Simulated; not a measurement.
# Sr2O3Pr, r2SCAN: a self-consistent calculation at fixed positions

Program: an electronic-structure code (development build), plane waves with its own PAW datasets. The cell is a known structure type with other elements put in, then strained and with its atoms displaced. It was generated, and needn't be a real material.

## Input

Lengths are in Å, energies in eV and positions fractional. Keys for the starting density, mixing and convergence are left out.

```yaml
crystal:
  lattice:
    - [0.073659, 5.221592, -0.096779]
    - [5.509685, -2.531615, -0.049545]
    - [0.071492, 0.075946, -4.006665]
  atoms:
    - { symbol: Sr, position: [0.664978, 0.319906, 0.504646] }
    - { symbol: Sr, position: [0.348457, 0.689613, 0.501021] }
    - { symbol: O, position: [0.507883, 0.992668, 0.996625] }
    - { symbol: O, position: [0.850831, 0.710521, 0.502296] }
    - { symbol: O, position: [0.140835, 0.28174, 0.487695] }
    - { symbol: Pr, position: [0.011056, 0.00345, 0.993747] }
kpoints:
  mp_grid: { grid: [4, 3, 5], shift: [0.0, 0.0, 0.0] }
magnetization:
  spin_polarized: false
scf:
  occupations: { method: gaussian, width: 0.0194 }
  lower_state_search: standard
hamiltonian:
  pseudopotentials: { kind: paw }
  xc: r2scan
basis:
  ecutwfc: 500
```

## Result

- Free energy: -15772.0212 eV per cell, -2628.6702 eV per atom (its zero depends on the PAW datasets)
- Energy extrapolated to zero smearing: -15772.0198 eV per cell
- Valence electrons: 51
- k-points at the start of the run: 31
- Spin: not polarised

Electrons near each atom are the smooth valence density's integral over a sphere (radii in Å: Sr 1.40, O 0.95, Pr 1.40). The spheres may overlap, only waves up to 11 Å⁻¹ are summed, and the values aren't ionic charges.

| Atom | Electrons |
|---|---|
| Sr 1 | 8.24 |
| Sr 2 | 8.19 |
| O 3 | 5.62 |
| O 4 | 5.68 |
| O 5 | 5.67 |
| Pr 6 | 10.35 |

Long-wave Fourier components of the smooth valence density, as its integral over the cell times exp(-iG·r), in electrons:

| h k l | d, Å | Re | Im |
|---|---|---|---|
| 0 1 0 | 5.542 | 6.83 | 0.17 |
| 1 0 0 | 4.771 | 2.55 | 0.17 |
| 1 -1 0 | 4.671 | 2.67 | 0.21 |
| 0 0 1 | 4.003 | -9.88 | 0.30 |
| 0 1 1 | 3.300 | 17.2 | 0.34 |
| 0 1 -1 | 3.193 | 17.3 | -0.32 |
| 1 0 1 | 3.143 | 0.40 | -0.73 |
| 1 -1 1 | 3.067 | 0.96 | -0.05 |
| 1 1 0 | 3.055 | 2.03 | -1.62 |
| 1 -1 -1 | 3.013 | 0.03 | 0.25 |
| 1 0 -1 | 2.996 | 0.93 | -0.40 |
| 1 -2 0 | 2.977 | 1.98 | 0.84 |
| 0 2 0 | 2.771 | -4.33 | 0.13 |
| 2 -1 0 | 2.609 | 24.7 | -1.34 |

This state isn't known to be the ground state.
